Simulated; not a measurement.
# Ag8O8Rb8, r2SCAN: a self-consistent calculation at fixed positions

Program: an electronic-structure code (development build), plane waves with its own PAW datasets. The cell is disordered. It was generated, and needn't be a real material.

## Input

Lengths are in Å, energies in eV and positions fractional. Keys for the starting density, mixing and convergence are left out.

```yaml
crystal:
  lattice:
    - [7.130929, 2.901732, -0.035379]
    - [-0.149141, 9.179587, -1.770289]
    - [-0.110814, 0.26702, 9.274442]
  atoms:
    - { symbol: Ag, position: [0.045416, 0.616636, 0.662406] }
    - { symbol: Ag, position: [0.484169, 0.666077, 0.143435] }
    - { symbol: Ag, position: [0.489281, 0.014478, 0.746012] }
    - { symbol: Ag, position: [0.541569, 0.385463, 0.232005] }
    - { symbol: Ag, position: [0.082061, 0.104406, 0.720901] }
    - { symbol: Ag, position: [0.651433, 0.877027, 0.101338] }
    - { symbol: Ag, position: [0.2135, 0.297342, 0.596122] }
    - { symbol: Ag, position: [0.401926, 0.853846, 0.433631] }
    - { symbol: O, position: [0.953341, 0.844013, 0.568671] }
    - { symbol: O, position: [0.960206, 0.021369, 0.512305] }
    - { symbol: O, position: [0.709825, 0.852211, 0.563079] }
    - { symbol: O, position: [0.935764, 0.648423, 0.431439] }
    - { symbol: O, position: [0.766684, 0.206504, 0.665998] }
    - { symbol: O, position: [0.154025, 0.255226, 0.921088] }
    - { symbol: O, position: [0.47274, 0.117168, 0.042236] }
    - { symbol: O, position: [0.820771, 0.962198, 0.78302] }
    - { symbol: Rb, position: [0.12238, 0.393685, 0.214796] }
    - { symbol: Rb, position: [0.293067, 0.788894, 0.851773] }
    - { symbol: Rb, position: [0.892593, 0.129903, 0.036873] }
    - { symbol: Rb, position: [0.83324, 0.512657, 0.905609] }
    - { symbol: Rb, position: [0.050908, 0.81192, 0.251941] }
    - { symbol: Rb, position: [0.603733, 0.105016, 0.415534] }
    - { symbol: Rb, position: [0.779836, 0.434039, 0.510034] }
    - { symbol: Rb, position: [0.435303, 0.372094, 0.885604] }
kpoints:
  mp_grid: { grid: [3, 2, 2], shift: [0.0, 0.5, 0.0] }
magnetization:
  spin_polarized: false
scf:
  occupations: { method: fermi_dirac, width: 0.0132 }
  lower_state_search: "off"
hamiltonian:
  pseudopotentials: { kind: paw }
  xc: r2scan
basis:
  ecutwfc: 500
```

## Result

- Free energy: -91578.2659 eV per cell, -3815.7611 eV per atom (its zero depends on the PAW datasets)
- Energy extrapolated to zero smearing: -91578.2609 eV per cell
- Valence electrons: 272
- k-points at the start of the run: 6
- Spin: not polarised

Electrons near each atom are the smooth valence density's integral over a sphere (radii in Å: Ag 1.40, O 0.95, Rb 1.40). The spheres may overlap, only waves up to 11 Å⁻¹ are summed, and the values aren't ionic charges.

| Atom | Electrons |
|---|---|
| Ag 1 | 17.96 |
| Ag 2 | 18.05 |
| Ag 3 | 17.83 |
| Ag 4 | 18.02 |
| Ag 5 | 17.93 |
| Ag 6 | 17.95 |
| Ag 7 | 17.98 |
| Ag 8 | 17.86 |
| O 9 | 5.24 |
| O 10 | 5.35 |
| O 11 | 5.32 |
| O 12 | 5.41 |
| O 13 | 5.39 |
| O 14 | 5.45 |
| O 15 | 5.38 |
| O 16 | 5.31 |
| Rb 17 | 7.48 |
| Rb 18 | 7.47 |
| Rb 19 | 7.49 |
| Rb 20 | 7.49 |
| Rb 21 | 7.49 |
| Rb 22 | 7.51 |
| Rb 23 | 7.49 |
| Rb 24 | 7.49 |

Long-wave Fourier components of the smooth valence density, as the integral over the cell of the density times exp(-iG·r), in electrons:

| h k l | d, Å | Re | Im |
|---|---|---|---|
| 0 0 1 | 9.143 | -17.6 | 21.1 |
| 0 1 0 | 8.609 | 25.0 | 3.05 |
| 1 0 0 | 7.182 | -16.3 | -3.33 |
| 0 1 -1 | 6.880 | -31.2 | -29.5 |
| 1 1 0 | 6.863 | -25.9 | 0.09 |
| 1 0 1 | 5.811 | -11.1 | 58.7 |
| 0 1 1 | 5.795 | 18.6 | 25.0 |
| 1 1 -1 | 5.717 | 11.7 | 21.7 |
| 1 0 -1 | 5.498 | -50.1 | -34.8 |
| 1 1 1 | 5.286 | 8.89 | -33.9 |
| 1 -1 0 | 4.739 | -0.21 | 18.5 |
| 0 0 2 | 4.572 | -15.3 | -45.5 |
| 1 2 0 | 4.470 | -6.02 | -9.18 |
| 1 -1 1 | 4.453 | 21.1 | 11.3 |

This state isn't known to be the ground state.
